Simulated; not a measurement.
# Os4CeCd, PBE: a self-consistent calculation at fixed positions

Program: an electronic-structure code (development build), plane waves with its own PAW datasets. The cell is a known structure type with other elements put in, at an estimated volume. It was generated, and needn't be a real material.

## Input

Lengths are in Å, energies in eV and positions fractional. Keys for the starting density, mixing and convergence are left out.

```yaml
crystal:
  lattice:
    - [0.0, 3.710227, 3.710227]
    - [3.710227, 0.0, 3.710227]
    - [3.710227, 3.710227, 0.0]
  atoms:
    - { symbol: Os, position: [0.62567, 0.62567, 0.62567] }
    - { symbol: Os, position: [0.12299, 0.62567, 0.62567] }
    - { symbol: Os, position: [0.62567, 0.62567, 0.12299] }
    - { symbol: Os, position: [0.62567, 0.12299, 0.62567] }
    - { symbol: Ce, position: [0.25, 0.25, 0.25] }
    - { symbol: Cd, position: [0.0, 0.0, 0.0] }
kpoints:
  mp_grid: { grid: [4, 4, 4], shift: [0.0, 0.0, 0.0] }
magnetization:
  spin_polarized: false
scf:
  occupations: { method: fermi_dirac }
  lower_state_search: "off"
hamiltonian:
  pseudopotentials: { kind: paw }
  xc: pbe
basis:
  ecutwfc: 420
```

## Result

- Free energy: -60367.1065 eV per cell, -10061.1844 eV per atom (its zero depends on the PAW datasets)
- Energy extrapolated to zero smearing: -60366.9685 eV per cell
- Valence electrons: 96
- k-points at the start of the run: 8
- Spin: not polarised

Electrons near each atom are the smooth valence density's integral over a sphere (radii in Å: Os 1.40, Ce 1.40, Cd 1.40). The spheres may overlap, only waves up to 11 Å⁻¹ are summed, and the values aren't ionic charges.

| Atom | Electrons |
|---|---|
| Os 1 | 15.11 |
| Os 2 | 15.11 |
| Os 3 | 15.11 |
| Os 4 | 15.11 |
| Ce 5 | 9.57 |
| Cd 6 | 18.85 |

Long-wave Fourier components of the smooth valence density, as its integral over the cell times exp(-iG·r), in electrons:

| h k l | d, Å | Re | Im |
|---|---|---|---|
| 0 0 1 | 4.284 | -0.50 | 9.77 |
| 0 1 0 | 4.284 | -0.50 | 9.77 |
| 1 0 0 | 4.284 | -0.50 | 9.77 |
| 1 1 1 | 4.284 | -0.50 | -9.77 |
| 0 1 1 | 3.710 | 8.57 | 0.00 |
| 1 0 1 | 3.710 | 8.57 | 0.00 |
| 1 1 0 | 3.710 | 8.57 | 0.00 |
| 0 1 -1 | 2.623 | 15.5 | 0.00 |
| 1 0 -1 | 2.623 | 15.5 | 0.00 |
| 1 1 2 | 2.623 | 15.5 | 0.00 |
| 1 2 1 | 2.623 | 15.5 | 0.00 |
| 1 -1 0 | 2.623 | 15.5 | 0.00 |
| 2 1 1 | 2.623 | 15.5 | 0.00 |
| 0 1 2 | 2.237 | 19.3 | 10.9 |

This state isn't known to be the ground state.
